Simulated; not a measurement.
# La2O6Mn2, r2SCAN: a self-consistent calculation at fixed positions

Program: an electronic-structure code (development build), plane waves with its own PAW datasets. The cell matches entry 1542145 of the Crystallography Open Database, at 0.986 times its volume per atom.

## Input

Lengths are in Å, energies in eV and positions fractional. Keys for the starting density, mixing and convergence are left out.

```yaml
crystal:
  lattice:
    - [3.86187333, 0.0, 0.0]
    - [0.0, 7.72374667, 0.0]
    - [0.0, 0.0, 3.86187333]
  atoms:
    - { symbol: La, position: [0.0, 0.0, 0.0] }
    - { symbol: La, position: [0.0, 0.5, 0.0] }
    - { symbol: O, position: [0.5, 0.25, 0.0] }
    - { symbol: O, position: [0.5, 0.75, 0.0] }
    - { symbol: O, position: [0.0, 0.25, 0.5] }
    - { symbol: O, position: [0.0, 0.75, 0.5] }
    - { symbol: O, position: [0.5, 0.0, 0.5] }
    - { symbol: O, position: [0.5, 0.5, 0.5] }
    - { symbol: Mn, position: [0.5, 0.25, 0.5], spin: -0.36 }
    - { symbol: Mn, position: [0.5, 0.75, 0.5], spin: -0.36 }
kpoints:
  mp_grid: { grid: [5, 3, 5], shift: [0.0, 0.0, 0.0] }
magnetization:
  spin_polarized: true
scf:
  occupations: { method: fermi_dirac }
hamiltonian:
  pseudopotentials: { kind: paw }
  xc: r2scan
basis:
  ecutwfc: 500
```

## Result

- Free energy: -23762.8468 eV per cell, -2376.2847 eV per atom (its zero depends on the PAW datasets)
- Valence electrons: 88
- Spin: collinear
- Total spin moment of the cell: about -8.0 μB

Electrons near each atom are the smooth valence density's integral over a sphere (radii in Å: La 1.40, O 0.95, Mn 1.40). The spheres may overlap, only waves up to 11 Å⁻¹ are summed, and the values aren't ionic charges. The spin moments are the program's own, from other spheres that don't overlap.

| Atom | Electrons | Spin moment, μB |
|---|---|---|
| La 1 | 8.07 | -0.02 |
| La 2 | 8.07 | -0.02 |
| O 3 | 5.78 | -0.05 |
| O 4 | 5.78 | -0.05 |
| O 5 | 5.78 | -0.05 |
| O 6 | 5.78 | -0.05 |
| O 7 | 5.78 | -0.05 |
| O 8 | 5.78 | -0.05 |
| Mn 9 | 15.65 | -3.29 |
| Mn 10 | 15.65 | -3.29 |

Long-wave Fourier components of the smooth valence density, as its integral over the cell times exp(-iG·r), in electrons:

| h k l | d, Å | Re | Im |
|---|---|---|---|
| 0 2 0 | 3.862 | -22.3 | 0.00 |
| 0 0 1 | 3.862 | -22.3 | 0.00 |
| 1 0 0 | 3.862 | -22.3 | 0.00 |
| 0 2 1 | 2.731 | 17.5 | 0.00 |
| 0 2 -1 | 2.731 | 17.5 | 0.00 |
| 1 2 0 | 2.731 | 17.5 | 0.00 |
| 1 -2 0 | 2.731 | 17.5 | 0.00 |
| 1 0 1 | 2.731 | 17.5 | 0.00 |
| 1 0 -1 | 2.731 | 17.5 | 0.00 |
| 1 2 1 | 2.230 | 8.57 | 0.00 |
| 1 2 -1 | 2.230 | 8.57 | 0.00 |
| 1 -2 1 | 2.230 | 8.57 | 0.00 |
| 1 -2 -1 | 2.230 | 8.57 | 0.00 |
| 0 4 0 | 1.931 | 34.3 | 0.00 |

This state isn't known to be the ground state.
